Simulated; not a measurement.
# Zr2B4, a composed functional: a self-consistent calculation at fixed positions

Program: an electronic-structure code (development build), plane waves with its own PAW datasets. The cell is a known structure type with other elements put in, then strained and with its atoms displaced. It was generated, and needn't be a real material.

## Input

Lengths are in Å, energies in eV and positions fractional. Keys for the starting density, mixing and convergence are left out.

```yaml
crystal:
  lattice:
    - [-0.04817, 3.150413, 0.003017]
    - [3.18419, -0.04817, 0.00335]
    - [1.562211, 1.545898, -5.551833]
  atoms:
    - { symbol: Zr, position: [0.013368, 0.07431, 0.99059] }
    - { symbol: Zr, position: [0.828614, 0.263848, 0.493827] }
    - { symbol: B, position: [0.366215, 0.468094, 0.168546] }
    - { symbol: B, position: [0.135958, 0.638565, 0.641766] }
    - { symbol: B, position: [0.38739, 0.869823, 0.33531] }
    - { symbol: B, position: [0.546228, 0.614918, 0.859234] }
kpoints:
  mp_grid: { grid: [6, 6, 3], shift: [0.5, 0.5, 0.0] }
magnetization:
  spin_polarized: false
scf:
  occupations: { method: fermi_dirac }
  lower_state_search: "off"
hamiltonian:
  pseudopotentials: { kind: paw }
  xc: { exchange: { pbe: 0.58, rpbe: 0.42 }, correlation: lda }
basis:
  ecutwfc: 420
```

## Result

- Free energy: -9104.5440 eV per cell, -1517.4240 eV per atom (its zero depends on the PAW datasets)
- Energy extrapolated to zero smearing: -9104.5363 eV per cell
- Valence electrons: 36
- k-points at the start of the run: 54
- Spin: not polarised

Electrons near each atom are the smooth valence density's integral over a sphere (radii in Å: Zr 1.40, B 1.15). The spheres may overlap, only waves up to 11 Å⁻¹ are summed, and the values aren't ionic charges.

| Atom | Electrons |
|---|---|
| Zr 1 | 10.76 |
| Zr 2 | 10.90 |
| B 3 | 3.51 |
| B 4 | 3.47 |
| B 5 | 3.43 |
| B 6 | 3.36 |

Long-wave Fourier components of the smooth valence density, as its integral over the cell times exp(-iG·r), in electrons:

| h k l | d, Å | Re | Im |
|---|---|---|---|
| 0 0 1 | 5.555 | -0.05 | -0.24 |
| 0 1 0 | 3.062 | 2.41 | -6.05 |
| 0 1 1 | 3.058 | 3.67 | 1.69 |
| 1 0 0 | 3.031 | 6.49 | 2.08 |
| 1 0 1 | 3.028 | 0.70 | -3.26 |
| 0 0 2 | 2.777 | 9.07 | 1.14 |
| 0 1 -1 | 2.417 | 4.10 | 2.47 |
| 0 1 2 | 2.411 | 3.86 | -5.09 |
| 1 0 -1 | 2.401 | 1.94 | -4.80 |
| 1 0 2 | 2.397 | 5.82 | 3.25 |
| 1 -1 0 | 2.274 | -0.23 | 4.19 |
| 1 1 1 | 2.205 | 0.34 | 0.09 |
| 1 -1 1 | 2.104 | 8.20 | 0.66 |
| 1 -1 -1 | 2.104 | 7.75 | -0.07 |

This state isn't known to be the ground state.
